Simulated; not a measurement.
# Sb2Na2Ti2O, r2SCAN +U: a self-consistent calculation at fixed positions

Program: an electronic-structure code (development build), plane waves with its own PAW datasets. The cell is strained, with displaced atoms. It was generated, and needn't be a real material.

## Input

Lengths are in Å, energies in eV and positions fractional. Keys for the starting density, mixing and convergence are left out.

```yaml
crystal:
  lattice:
    - [0.023088, 4.270694, -0.013074]
    - [4.189312, 0.023088, 0.025556]
    - [2.05525, 2.172956, -8.668868]
  atoms:
    - { symbol: Sb, position: [0.123534, 0.104981, 0.752493] }
    - { symbol: Sb, position: [0.879204, 0.898657, 0.244902] }
    - { symbol: Na, position: [0.314185, 0.315209, 0.367619] }
    - { symbol: Na, position: [0.696683, 0.686661, 0.631106] }
    - { symbol: Ti, position: [0.514324, 0.016361, 0.990288], spin: 1.0 }
    - { symbol: Ti, position: [0.029884, 0.491812, 0.997376], spin: 1.0 }
    - { symbol: O, position: [0.499674, 0.494215, 0.99773] }
kpoints:
  mp_grid: { grid: [4, 5, 2], shift: [0.5, 0.0, 0.0] }
magnetization:
  spin_polarized: true
scf:
  occupations: { method: fermi_dirac }
hamiltonian:
  pseudopotentials: { kind: paw }
  xc: r2scan
  hubbard:
    projectors: all-electron-ortho-atomic
    sites: [{ species: Ti, l: d, u_eff: 6.66 }]
basis:
  ecutwfc: 500
```

## Result

- Free energy: -21550.4761 eV per cell, -3078.6394 eV per atom (its zero depends on the PAW datasets)
- Energy extrapolated to zero smearing: -21550.4480 eV per cell
- Valence electrons: 78
- k-points at the start of the run: 20
- Spin: collinear
- Total spin moment of the cell: about 2.6 μB

Electrons near each atom are the smooth valence density's integral over a sphere (radii in Å: Sb 1.40, Na 1.40, Ti 1.40, O 0.95). The spheres may overlap, only waves up to 11 Å⁻¹ are summed, and the values aren't ionic charges. The spin moments are the program's own, from other spheres that don't overlap.

| Atom | Electrons | Spin moment, μB |
|---|---|---|
| Sb 1 | 13.26 | -0.25 |
| Sb 2 | 13.22 | -0.26 |
| Na 3 | 8.25 | -0.02 |
| Na 4 | 8.25 | -0.02 |
| Ti 5 | 10.86 | 1.17 |
| Ti 6 | 10.87 | 1.21 |
| O 7 | 5.83 | -0.04 |

Long-wave Fourier components of the smooth valence density, as its integral over the cell times exp(-iG·r), in electrons:

| h k l | d, Å | Re | Im |
|---|---|---|---|
| 0 0 1 | 8.675 | 17.2 | 0.91 |
| 0 0 2 | 4.337 | -0.80 | 1.17 |
| 1 0 1 | 4.153 | 3.98 | -1.16 |
| 1 0 0 | 4.141 | 5.36 | -0.85 |
| 0 1 0 | 4.083 | 6.63 | -1.74 |
| 0 1 1 | 4.061 | 2.49 | -1.26 |
| 1 0 2 | 3.446 | -5.21 | -2.11 |
| 1 0 -1 | 3.425 | -5.31 | -0.66 |
| 0 1 -1 | 3.412 | -3.32 | -1.62 |
| 0 1 2 | 3.373 | -6.68 | -0.87 |
| 1 1 1 | 3.007 | 21.1 | 1.40 |
| 1 -1 0 | 2.974 | 21.1 | 1.15 |
| 0 0 3 | 2.892 | 27.6 | 1.92 |
| 1 1 0 | 2.845 | -16.0 | 2.79 |

This state isn't known to be the ground state.
